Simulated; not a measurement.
# CuCoP2O7, r2SCAN +U: a self-consistent calculation at fixed positions

Program: an electronic-structure code (development build), plane waves with its own PAW datasets. The cell matches entry 4030618 of the Crystallography Open Database, at 1.017 times its volume per atom.

## Input

Lengths are in Å, energies in eV and positions fractional. Keys for the starting density, mixing and convergence are left out.

```yaml
crystal:
  lattice:
    - [6.95082395, 0.0, 0.0]
    - [5.23112856, 4.17895161, 0.0]
    - [-4.32371016, 2.08976241, 4.15534978]
  atoms:
    - { symbol: Cu, position: [0.1731, 0.7462, 0.4502], spin: 1.0 }
    - { symbol: Co, position: [0.9221, 0.3688, 0.1959], spin: -3.0 }
    - { symbol: P, position: [0.14, 0.263, 0.828] }
    - { symbol: P, position: [0.962, 0.847, 0.828] }
    - { symbol: O, position: [0.852, 0.397, 0.847] }
    - { symbol: O, position: [0.007, 0.258, 0.526] }
    - { symbol: O, position: [0.63, 0.91, 0.123] }
    - { symbol: O, position: [0.905, 0.628, 0.683] }
    - { symbol: O, position: [0.288, 0.707, 0.841] }
    - { symbol: O, position: [0.492, 0.167, 0.529] }
    - { symbol: O, position: [0.058, 0.915, 0.118] }
kpoints:
  mp_grid: { grid: [6, 5, 4], shift: [0.0, 0.5, 0.0] }
magnetization:
  spin_polarized: true
scf:
  occupations: { method: fermi_dirac }
hamiltonian:
  pseudopotentials: { kind: paw }
  xc: r2scan
  hubbard:
    projectors: all-electron-ortho-atomic
    sites: [{ species: Co, l: d, u_eff: 5.09 }]
basis:
  ecutwfc: 500
```

## Result

- Free energy: -17260.6342 eV per cell, -1569.1486 eV per atom (its zero depends on the PAW datasets)
- Energy extrapolated to zero smearing: -17260.6284 eV per cell
- Valence electrons: 88
- k-points at the start of the run: 62
- Spin: collinear
- Total spin moment of the cell: about -2.0 μB

Electrons near each atom are the smooth valence density's integral over a sphere (radii in Å: Cu 1.40, Co 1.39, P 1.39, O 0.95). The spheres may overlap, only waves up to 11 Å⁻¹ are summed, and the values aren't ionic charges. The spin moments are the program's own, from other spheres that don't overlap.

| Atom | Electrons | Spin moment, μB |
|---|---|---|
| Cu 1 | 18.30 | 0.71 |
| Co 2 | 16.49 | -2.60 |
| P 3 | 9.97 | 0.00 |
| P 4 | 9.59 | 0.00 |
| O 5 | 6.00 | 0.03 |
| O 6 | 6.06 | -0.01 |
| O 7 | 5.91 | 0.05 |
| O 8 | 5.99 | 0.00 |
| O 9 | 5.93 | 0.04 |
| O 10 | 6.04 | -0.01 |
| O 11 | 5.92 | 0.04 |

Eigenvalues of the Hubbard occupation matrices (spin up; spin down):

- Co 2 3d: 0.03 0.05 0.11 0.99 1.00; 0.99 0.99 1.00 1.00 1.00

Long-wave Fourier components of the smooth valence density, as its integral over the cell times exp(-iG·r), in electrons:

| h k l | d, Å | Re | Im |
|---|---|---|---|
| 1 1 0 | 5.091 | 6.29 | -7.80 |
| 1 1 -1 | 5.078 | -0.10 | -10.0 |
| 1 0 -1 | 4.338 | -3.38 | 21.4 |
| 0 0 1 | 4.155 | -7.42 | -5.60 |
| 0 1 1 | 3.734 | -3.62 | -9.04 |
| 0 1 0 | 3.733 | -6.38 | 6.41 |
| 2 2 -1 | 3.214 | -9.51 | -9.19 |
| 1 2 0 | 3.018 | -20.6 | 35.9 |
| 1 0 0 | 3.003 | 26.4 | -4.65 |
| 1 0 -2 | 2.998 | -22.7 | -12.8 |
| 2 1 -1 | 2.992 | 4.79 | 18.9 |
| 2 1 -2 | 2.987 | 19.1 | -4.74 |
| 1 1 1 | 2.546 | -11.0 | -12.4 |
| 2 2 0 | 2.545 | 1.99 | 13.6 |

This state isn't known to be the ground state.
